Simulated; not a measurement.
# Cu2Y2SiGe, r2SCAN: a self-consistent calculation at fixed positions

Program: an electronic-structure code (development build), plane waves with its own PAW datasets. The cell is a crystal's, with a point defect. It was generated, and needn't be a real material.

## Input

Lengths are in Å, energies in eV and positions fractional. Keys for the starting density, mixing and convergence are left out.

```yaml
crystal:
  lattice:
    - [4.093645, -0.014425, -0.011734]
    - [-2.059315, 3.539148, -0.015467]
    - [-0.021074, -0.044242, 7.305514]
  atoms:
    - { symbol: Cu, position: [0.314432, 0.6312, 0.287818] }
    - { symbol: Cu, position: [0.656416, 0.344322, 0.736694] }
    - { symbol: "Y", position: [0.081871, 0.03764, 0.978904] }
    - { symbol: "Y", position: [0.958611, 0.944017, 0.515222] }
    - { symbol: Si, position: [0.327903, 0.645138, 0.75495] }
    - { symbol: Ge, position: [0.637972, 0.302639, 0.245229] }
kpoints:
  mp_grid: { grid: [5, 5, 3], shift: [0.0, 0.5, 0.0] }
magnetization:
  spin_polarized: false
scf:
  occupations: { method: fermi_dirac }
  lower_state_search: "off"
hamiltonian:
  pseudopotentials: { kind: paw }
  xc: r2scan
basis:
  ecutwfc: 500
```

## Result

- Free energy: -25927.3997 eV per cell, -4321.2333 eV per atom (its zero depends on the PAW datasets)
- Energy extrapolated to zero smearing: -25927.3677 eV per cell
- Valence electrons: 78
- k-points at the start of the run: 38
- Spin: not polarised

Electrons near each atom are the smooth valence density's integral over a sphere (radii in Å: Cu 1.40, Y 1.40, Si 1.40, Ge 1.40). The spheres may overlap, only waves up to 11 Å⁻¹ are summed, and the values aren't ionic charges.

| Atom | Electrons |
|---|---|
| Cu 1 | 18.82 |
| Cu 2 | 19.02 |
| Y 3 | 9.00 |
| Y 4 | 8.98 |
| Si 5 | 3.76 |
| Ge 6 | 13.29 |

Long-wave Fourier components of the smooth valence density, as its integral over the cell times exp(-iG·r), in electrons:

| h k l | d, Å | Re | Im |
|---|---|---|---|
| 0 0 1 | 7.305 | -5.32 | -7.16 |
| 0 0 2 | 3.652 | -29.6 | 4.55 |
| 1 -1 0 | 3.553 | -6.21 | -10.1 |
| 0 1 0 | 3.532 | -11.9 | -9.52 |
| 1 0 0 | 3.531 | -11.1 | 3.75 |
| 1 -1 1 | 3.196 | 19.0 | 2.82 |
| 0 1 -1 | 3.195 | -9.33 | -10.3 |
| 1 -1 -1 | 3.194 | -16.0 | -9.44 |
| 1 0 -1 | 3.193 | 18.0 | -6.33 |
| 1 0 1 | 3.165 | -15.4 | 2.75 |
| 0 1 1 | 3.165 | 15.5 | 0.18 |
| 0 1 -2 | 2.554 | 33.0 | 13.0 |
| 1 0 -2 | 2.553 | 16.9 | -6.49 |
| 1 -1 2 | 2.548 | 14.7 | 5.67 |

This state isn't known to be the ground state.
